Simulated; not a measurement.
# Ga2O4, LDA: a self-consistent calculation at fixed positions

Program: an electronic-structure code (development build), plane waves with its own PAW datasets. The cell is a known structure type with other elements put in, at an estimated volume. It was generated, and needn't be a real material.

## Input

Lengths are in Å, energies in eV and positions fractional. Keys for the starting density, mixing and convergence are left out.

```yaml
crystal:
  lattice:
    - [4.715382, 0.0, 0.0]
    - [0.0, 4.715382, 0.0]
    - [0.0, 0.0, 3.306032]
  atoms:
    - { symbol: Ga, position: [0.0, 0.0, 0.0] }
    - { symbol: Ga, position: [0.5, 0.5, 0.5] }
    - { symbol: O, position: [0.3077, 0.3077, 0.0] }
    - { symbol: O, position: [0.1923, 0.8077, 0.5] }
    - { symbol: O, position: [0.6923, 0.6923, 0.0] }
    - { symbol: O, position: [0.8077, 0.1923, 0.5] }
kpoints:
  mp_grid: { grid: [4, 4, 5], shift: [0.5, 0.5, 0.5] }
magnetization:
  spin_polarized: false
scf:
  occupations: { method: fermi_dirac }
  lower_state_search: "off"
hamiltonian:
  pseudopotentials: { kind: paw }
  xc: lda
basis:
  ecutwfc: 420
```

## Result

- Free energy: -9630.5324 eV per cell, -1605.0887 eV per atom (its zero depends on the PAW datasets)
- Energy extrapolated to zero smearing: -9630.3938 eV per cell
- Valence electrons: 50
- k-points at the start of the run: 9
- Spin: not polarised

Electrons near each atom are the smooth valence density's integral over a sphere (radii in Å: Ga 1.40, O 0.95). The spheres may overlap, only waves up to 11 Å⁻¹ are summed, and the values aren't ionic charges.

| Atom | Electrons |
|---|---|
| Ga 1 | 12.34 |
| Ga 2 | 12.34 |
| O 3 | 5.48 |
| O 4 | 5.48 |
| O 5 | 5.48 |
| O 6 | 5.48 |

Long-wave Fourier components of the smooth valence density, as its integral over the cell times exp(-iG·r), in electrons:

| h k l | d, Å | Re | Im |
|---|---|---|---|
| 1 1 0 | 3.334 | 21.1 | 0.00 |
| 1 -1 0 | 3.334 | 21.1 | 0.00 |
| 0 1 1 | 2.707 | 11.2 | 0.00 |
| 0 1 -1 | 2.707 | 11.2 | 0.00 |
| 1 0 1 | 2.707 | 11.2 | 0.00 |
| 1 0 -1 | 2.707 | 11.2 | 0.00 |
| 0 2 0 | 2.358 | 4.95 | 0.00 |
| 2 0 0 | 2.358 | 4.95 | 0.00 |
| 1 1 1 | 2.348 | -12.5 | 0.00 |
| 1 1 -1 | 2.348 | -12.5 | 0.00 |
| 1 -1 1 | 2.348 | 12.5 | 0.00 |
| 1 -1 -1 | 2.348 | 12.5 | 0.00 |
| 1 2 0 | 2.109 | 7.82 | 0.00 |
| 1 -2 0 | 2.109 | -7.82 | 0.00 |

This state isn't known to be the ground state.
